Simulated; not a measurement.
# Co2Cs2S4, r2SCAN +U: a self-consistent calculation at fixed positions

Program: an electronic-structure code (development build), plane waves with its own PAW datasets. The cell is a known structure type with other elements put in, at an estimated volume. It was generated, and needn't be a real material.

## Input

Lengths are in Å, energies in eV and positions fractional. Keys for the starting density, mixing and convergence are left out.

```yaml
crystal:
  lattice:
    - [3.58686545, 5.89939922, 0.0]
    - [3.58686545, -5.89939922, 0.0]
    - [2.22828967, 0.0, -5.24951445]
  atoms:
    - { symbol: Co, position: [0.9967, 0.0033, 0.75], spin: 3.0 }
    - { symbol: Co, position: [0.0033, 0.9967, 0.25], spin: 3.0 }
    - { symbol: Cs, position: [0.3547, 0.6453, 0.75], spin: 0.0 }
    - { symbol: Cs, position: [0.6453, 0.3547, 0.25], spin: 0.0 }
    - { symbol: S, position: [0.28, 0.08, 0.908], spin: 0.0 }
    - { symbol: S, position: [0.92, 0.72, 0.592], spin: 0.0 }
    - { symbol: S, position: [0.72, 0.92, 0.092], spin: 0.0 }
    - { symbol: S, position: [0.08, 0.28, 0.408], spin: 0.0 }
kpoints:
  mp_grid: { grid: [3, 3, 4], shift: [0.0, 0.0, 0.5] }
magnetization:
  spin_polarized: true
scf:
  occupations: { method: cold, width: 0.1276 }
hamiltonian:
  pseudopotentials: { kind: paw }
  xc: r2scan
  hubbard:
    projectors: all-electron-ortho-atomic
    sites: [{ species: Co, l: d, u_eff: 1.34 }]
basis:
  ecutwfc: 500
```

## Result

- Free energy: -25263.5717 eV per cell, -3157.9465 eV per atom (its zero depends on the PAW datasets)
- Energy extrapolated to zero smearing: -25263.5717 eV per cell
- Valence electrons: 76
- k-points at the start of the run: 18 (the crystal's symmetry wasn't imposed)
- Spin: collinear
- Total spin moment of the cell: about 0.0 μB

Electrons near each atom are the smooth valence density's integral over a sphere (radii in Å: Co 1.39, Cs 1.40, S 1.32). The spheres may overlap, only waves up to 11 Å⁻¹ are summed, and the values aren't ionic charges. The spin moments are the program's own, from other spheres that don't overlap.

| Atom | Electrons | Spin moment, μB |
|---|---|---|
| Co 1 | 16.87 | -2.30 |
| Co 2 | 16.87 | 2.30 |
| Cs 3 | 6.69 | 0.00 |
| Cs 4 | 6.69 | 0.00 |
| S 5 | 5.42 | 0.00 |
| S 6 | 5.42 | 0.00 |
| S 7 | 5.42 | 0.00 |
| S 8 | 5.42 | 0.00 |

Long-wave Fourier components of the smooth valence density, as its integral over the cell times exp(-iG·r), in electrons:

| h k l | d, Å | Re | Im |
|---|---|---|---|
| 1 -1 0 | 5.899 | 33.7 | 0.00 |
| 0 1 0 | 5.762 | 29.6 | 0.00 |
| 1 0 0 | 5.762 | 29.6 | 0.00 |
| 0 1 1 | 4.775 | -2.66 | 0.00 |
| 1 0 1 | 4.775 | 2.66 | 0.00 |
| 1 -1 1 | 3.922 | -2.08 | 0.00 |
| 1 -1 -1 | 3.922 | 2.08 | 0.00 |
| 1 -2 0 | 3.379 | 31.3 | 0.00 |
| 2 -1 0 | 3.379 | 31.3 | 0.00 |
| 0 1 -1 | 3.353 | 12.6 | 0.00 |
| 1 0 -1 | 3.353 | -12.6 | 0.00 |
| 1 1 0 | 3.302 | 25.5 | 0.00 |
| 1 -2 -1 | 3.142 | 4.67 | 0.00 |
| 2 -1 1 | 3.142 | -4.67 | 0.00 |

This state isn't known to be the ground state.
